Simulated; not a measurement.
# Fe2Cr4O8, r2SCAN: a self-consistent calculation at fixed positions

Program: an electronic-structure code (development build), plane waves with its own PAW datasets. The cell matches entry 9007325 of the Crystallography Open Database, at 1.046 times its volume per atom.

## Input

Lengths are in Å, energies in eV and positions fractional. Keys for the starting density, mixing and convergence are left out.

```yaml
crystal:
  lattice:
    - [0.0, 4.251468, 4.251468]
    - [4.251468, 0.0, 4.251468]
    - [4.251468, 4.251468, 0.0]
  atoms:
    - { symbol: Fe, position: [0.125, 0.125, 0.125] }
    - { symbol: Fe, position: [0.875, 0.875, 0.875] }
    - { symbol: Cr, position: [0.5, 0.5, 0.5] }
    - { symbol: Cr, position: [0.0, 0.5, 0.5] }
    - { symbol: Cr, position: [0.5, 0.5, 0.0] }
    - { symbol: Cr, position: [0.5, 0.0, 0.5] }
    - { symbol: O, position: [0.26265, 0.26265, 0.26265] }
    - { symbol: O, position: [0.28795, 0.73735, 0.73735] }
    - { symbol: O, position: [0.26265, 0.26265, 0.71205] }
    - { symbol: O, position: [0.73735, 0.28795, 0.73735] }
    - { symbol: O, position: [0.71205, 0.26265, 0.26265] }
    - { symbol: O, position: [0.73735, 0.73735, 0.73735] }
    - { symbol: O, position: [0.26265, 0.71205, 0.26265] }
    - { symbol: O, position: [0.73735, 0.73735, 0.28795] }
kpoints:
  mp_grid: { grid: [4, 4, 4], shift: [0.0, 0.0, 0.0] }
magnetization:
  spin_polarized: false
scf:
  occupations: { method: fermi_dirac }
  lower_state_search: "off"
hamiltonian:
  pseudopotentials: { kind: paw }
  xc: r2scan
basis:
  ecutwfc: 500
```

## Result

- Free energy: -27046.6881 eV per cell, -1931.9063 eV per atom (its zero depends on the PAW datasets)
- Energy extrapolated to zero smearing: -27046.3120 eV per cell
- Valence electrons: 136
- k-points at the start of the run: 8
- Spin: not polarised

Electrons near each atom are the smooth valence density's integral over a sphere (radii in Å: Fe 1.40, Cr 1.40, O 0.95). The spheres may overlap, only waves up to 11 Å⁻¹ are summed, and the values aren't ionic charges.

| Atom | Electrons |
|---|---|
| Fe 1 | 15.56 |
| Fe 2 | 15.56 |
| Cr 3 | 13.86 |
| Cr 4 | 13.86 |
| Cr 5 | 13.86 |
| Cr 6 | 13.86 |
| O 7 | 5.71 |
| O 8 | 5.71 |
| O 9 | 5.71 |
| O 10 | 5.71 |
| O 11 | 5.71 |
| O 12 | 5.71 |
| O 13 | 5.71 |
| O 14 | 5.71 |

Long-wave Fourier components of the smooth valence density, as its integral over the cell times exp(-iG·r), in electrons:

| h k l | d, Å | Re | Im |
|---|---|---|---|
| 0 0 1 | 4.909 | -9.00 | 0.00 |
| 0 1 0 | 4.909 | -9.00 | 0.00 |
| 1 0 0 | 4.909 | -9.00 | 0.00 |
| 1 1 1 | 4.909 | 9.00 | 0.00 |
| 0 1 -1 | 3.006 | 23.6 | 0.00 |
| 1 0 -1 | 3.006 | 23.6 | 0.00 |
| 1 1 2 | 3.006 | -23.6 | 0.00 |
| 1 2 1 | 3.006 | -23.6 | 0.00 |
| 1 -1 0 | 3.006 | 23.6 | 0.00 |
| 2 1 1 | 3.006 | -23.6 | 0.00 |
| 0 1 2 | 2.564 | -30.0 | 0.00 |
| 0 2 1 | 2.564 | -30.0 | 0.00 |
| 1 0 2 | 2.564 | -30.0 | 0.00 |
| 1 1 -1 | 2.564 | 30.0 | 0.00 |

This state isn't known to be the ground state.
